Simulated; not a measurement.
# Os3Tb3Ga9, PBE: a self-consistent calculation at fixed positions

Program: an electronic-structure code (development build), plane waves with its own PAW datasets. The cell is strained, with displaced atoms. It was generated, and needn't be a real material.

## Input

Lengths are in Å, energies in eV and positions fractional. Keys for the starting density, mixing and convergence are left out.

```yaml
crystal:
  lattice:
    - [6.512053, -0.166825, -0.043417]
    - [-0.166825, 6.415367, 0.0287]
    - [-0.043417, 0.0287, 6.415385]
  atoms:
    - { symbol: Os, position: [0.980826, 0.511253, 0.498425] }
    - { symbol: Os, position: [0.488927, 0.995996, 0.492184] }
    - { symbol: Os, position: [0.502043, 0.49702, 0.992663] }
    - { symbol: Tb, position: [0.497599, 0.990591, 0.018099] }
    - { symbol: Tb, position: [0.003519, 0.502185, 0.991216] }
    - { symbol: Tb, position: [0.016174, 0.009556, 0.523403] }
    - { symbol: Ga, position: [0.021405, 0.008246, 0.992508] }
    - { symbol: Ga, position: [0.300667, 0.283561, 0.307558] }
    - { symbol: Ga, position: [0.689301, 0.303278, 0.279057] }
    - { symbol: Ga, position: [0.702821, 0.717853, 0.294682] }
    - { symbol: Ga, position: [0.289891, 0.702856, 0.293437] }
    - { symbol: Ga, position: [0.297977, 0.707141, 0.695911] }
    - { symbol: Ga, position: [0.726, 0.694826, 0.686088] }
    - { symbol: Ga, position: [0.717466, 0.294112, 0.706257] }
    - { symbol: Ga, position: [0.271497, 0.281179, 0.690436] }
kpoints:
  mp_grid: { grid: [3, 3, 3], shift: [0.0, 0.5, 0.5] }
magnetization:
  spin_polarized: false
scf:
  occupations: { method: fermi_dirac }
  lower_state_search: "off"
hamiltonian:
  pseudopotentials: { kind: paw }
  xc: pbe
basis:
  ecutwfc: 420
```

## Result

- Free energy: -98022.3726 eV per cell, -6534.8248 eV per atom (its zero depends on the PAW datasets)
- Energy extrapolated to zero smearing: -98021.1981 eV per cell
- Valence electrons: 222
- k-points at the start of the run: 14
- Spin: not polarised

Electrons near each atom are the smooth valence density's integral over a sphere (radii in Å: Os 1.40, Tb 1.40, Ga 1.40). The spheres may overlap, only waves up to 11 Å⁻¹ are summed, and the values aren't ionic charges.

| Atom | Electrons |
|---|---|
| Os 1 | 14.95 |
| Os 2 | 14.93 |
| Os 3 | 14.79 |
| Tb 4 | 16.94 |
| Tb 5 | 16.95 |
| Tb 6 | 17.05 |
| Ga 7 | 11.82 |
| Ga 8 | 12.35 |
| Ga 9 | 12.34 |
| Ga 10 | 12.32 |
| Ga 11 | 12.33 |
| Ga 12 | 12.33 |
| Ga 13 | 12.37 |
| Ga 14 | 12.28 |
| Ga 15 | 12.31 |

Long-wave Fourier components of the smooth valence density, as its integral over the cell times exp(-iG·r), in electrons:

| h k l | d, Å | Re | Im |
|---|---|---|---|
| 1 0 0 | 6.505 | -9.55 | -3.16 |
| 0 0 1 | 6.415 | -14.4 | 0.85 |
| 0 1 0 | 6.409 | -10.4 | 0.40 |
| 1 -1 0 | 4.688 | -9.68 | -6.38 |
| 1 0 -1 | 4.598 | -10.0 | -8.85 |
| 0 1 1 | 4.553 | -8.41 | -1.95 |
| 1 0 1 | 4.538 | -9.85 | 11.0 |
| 0 1 -1 | 4.515 | -10.7 | 0.16 |
| 1 1 0 | 4.452 | -12.0 | -8.20 |
| 1 -1 -1 | 3.813 | -1.31 | -0.45 |
| 1 -1 1 | 3.757 | -2.97 | 5.69 |
| 1 1 -1 | 3.663 | 1.13 | -1.78 |
| 1 1 1 | 3.652 | 8.34 | 5.29 |
| 2 0 0 | 3.252 | 9.64 | -2.06 |

This state isn't known to be the ground state.
